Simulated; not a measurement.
# Ca2SbTaO6, PBE: a self-consistent calculation at fixed positions

Program: an electronic-structure code (development build), plane waves with its own PAW datasets. The cell is disordered. It was generated, and needn't be a real material.

## Input

Lengths are in Å, energies in eV and positions fractional. Keys for the starting density, mixing and convergence are left out.

```yaml
crystal:
  lattice:
    - [5.399488, 1.198672, -0.284005]
    - [-0.855055, 4.04844, -1.316895]
    - [-0.746594, -0.401731, 5.555212]
  atoms:
    - { symbol: Ca, position: [0.53615, 0.247839, 0.41623] }
    - { symbol: Ca, position: [0.264664, 0.853233, 0.646805] }
    - { symbol: Sb, position: [0.024612, 0.230961, 0.365702] }
    - { symbol: Ta, position: [0.91216, 0.562903, 0.022465] }
    - { symbol: O, position: [0.677681, 0.014084, 0.025057] }
    - { symbol: O, position: [0.823788, 0.692239, 0.646493] }
    - { symbol: O, position: [0.870644, 0.080496, 0.666533] }
    - { symbol: O, position: [0.568428, 0.673781, 0.211786] }
    - { symbol: O, position: [0.262144, 0.878833, 0.070623] }
    - { symbol: O, position: [0.002321, 0.025121, 0.944181] }
kpoints:
  mp_grid: { grid: [4, 5, 4], shift: [0.0, 0.5, 0.0] }
magnetization:
  spin_polarized: false
scf:
  occupations: { method: fermi_dirac }
  lower_state_search: "off"
hamiltonian:
  pseudopotentials: { kind: paw }
  xc: pbe
basis:
  ecutwfc: 420
```

## Result

- Free energy: -23442.1457 eV per cell, -2344.2146 eV per atom (its zero depends on the PAW datasets)
- Energy extrapolated to zero smearing: -23442.0873 eV per cell
- Valence electrons: 84
- k-points at the start of the run: 42
- Spin: not polarised

Electrons near each atom are the smooth valence density's integral over a sphere (radii in Å: Ca 1.40, Sb 1.40, Ta 1.40, O 0.95). The spheres may overlap, only waves up to 11 Å⁻¹ are summed, and the values aren't ionic charges.

| Atom | Electrons |
|---|---|
| Ca 1 | 8.85 |
| Ca 2 | 8.70 |
| Sb 3 | 13.47 |
| Ta 4 | 10.98 |
| O 5 | 5.56 |
| O 6 | 5.58 |
| O 7 | 5.64 |
| O 8 | 5.49 |
| O 9 | 5.57 |
| O 10 | 5.72 |

Long-wave Fourier components of the smooth valence density, as its integral over the cell times exp(-iG·r), in electrons:

| h k l | d, Å | Re | Im |
|---|---|---|---|
| 1 0 0 | 5.426 | 16.0 | 7.87 |
| 0 0 1 | 5.178 | 0.77 | -6.10 |
| 1 0 -1 | 4.185 | 4.53 | -1.20 |
| 0 1 0 | 4.079 | 11.7 | 0.23 |
| 0 1 -1 | 3.922 | 11.0 | 6.92 |
| 1 0 1 | 3.421 | 2.63 | 8.87 |
| 1 1 -1 | 3.355 | 2.90 | -3.90 |
| 1 -1 0 | 3.333 | -1.59 | -0.36 |
| 1 1 0 | 3.193 | 4.06 | -11.3 |
| 1 -1 1 | 3.027 | 1.81 | -3.41 |
| 0 1 1 | 2.776 | -6.77 | 16.8 |
| 2 0 0 | 2.713 | 7.30 | 2.49 |
| 0 1 -2 | 2.631 | -19.1 | -0.88 |
| 2 0 -1 | 2.628 | 8.69 | 14.2 |

This state isn't known to be the ground state.
